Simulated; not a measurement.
# MnBiF3, ωPBEh: a self-consistent calculation at fixed positions

Program: an electronic-structure code (development build), plane waves with its own PAW datasets. The cell is a known structure type with other elements put in, at an estimated volume. It was generated, and needn't be a real material.

## Input

Lengths are in Å, energies in eV and positions fractional. Keys for the starting density, mixing and convergence are left out.

```yaml
crystal:
  lattice:
    - [4.232859, 0.0, 0.0]
    - [0.0, 4.232859, 0.0]
    - [0.0, 0.0, 4.232859]
  atoms:
    - { symbol: Mn, position: [0.0, 0.0, 0.0] }
    - { symbol: Bi, position: [0.5, 0.5, 0.5] }
    - { symbol: F, position: [0.0, 0.5, 0.5] }
    - { symbol: F, position: [0.5, 0.0, 0.5] }
    - { symbol: F, position: [0.5, 0.5, 0.0] }
kpoints:
  mp_grid: { grid: [3, 3, 3], shift: [0, 0, 0] }
magnetization:
  spin_polarized: false
scf:
  occupations: { method: fermi_dirac }
hamiltonian:
  pseudopotentials: { kind: paw }
  xc: wpbeh
basis:
  ecutwfc: 420
```

## Result

The hybrid ran on the mesh above. Its free energy and density were then corrected to a 4×4×4 mesh, by adding the change that a PBE run showed between the two meshes.

- Free energy: -18703.7711 eV per cell, -3740.7542 eV per atom (its zero depends on the PAW datasets)
- Valence electrons: 51
- k-points at the start of the run: 4
- Spin: not polarised

Electrons near each atom are the smooth valence density's integral over a sphere (radii in Å: Mn 1.40, Bi 1.40, F 0.96). The spheres may overlap, only waves up to 11 Å⁻¹ are summed, and the values aren't ionic charges.

| Atom | Electrons |
|---|---|
| Mn 1 | 13.85 |
| Bi 2 | 13.00 |
| F 3 | 6.81 |
| F 4 | 6.81 |
| F 5 | 6.81 |

Long-wave Fourier components of the smooth valence density, as its integral over the cell times exp(-iG·r), in electrons:

| h k l | d, Å | Re | Im |
|---|---|---|---|
| 0 0 1 | 4.233 | -4.30 | 0.00 |
| 0 1 0 | 4.233 | -4.30 | 0.00 |
| 1 0 0 | 4.233 | -4.30 | 0.00 |
| 0 1 1 | 2.993 | 12.8 | 0.00 |
| 0 1 -1 | 2.993 | 12.8 | 0.00 |
| 1 0 1 | 2.993 | 12.8 | 0.00 |
| 1 0 -1 | 2.993 | 12.8 | 0.00 |
| 1 1 0 | 2.993 | 12.8 | 0.00 |
| 1 -1 0 | 2.993 | 12.8 | 0.00 |
| 1 1 1 | 2.444 | 17.5 | 0.00 |
| 1 1 -1 | 2.444 | 17.5 | 0.00 |
| 1 -1 1 | 2.444 | 17.5 | 0.00 |
| 1 -1 -1 | 2.444 | 17.5 | 0.00 |
| 0 0 2 | 2.116 | 25.8 | 0.00 |

This state isn't known to be the ground state.
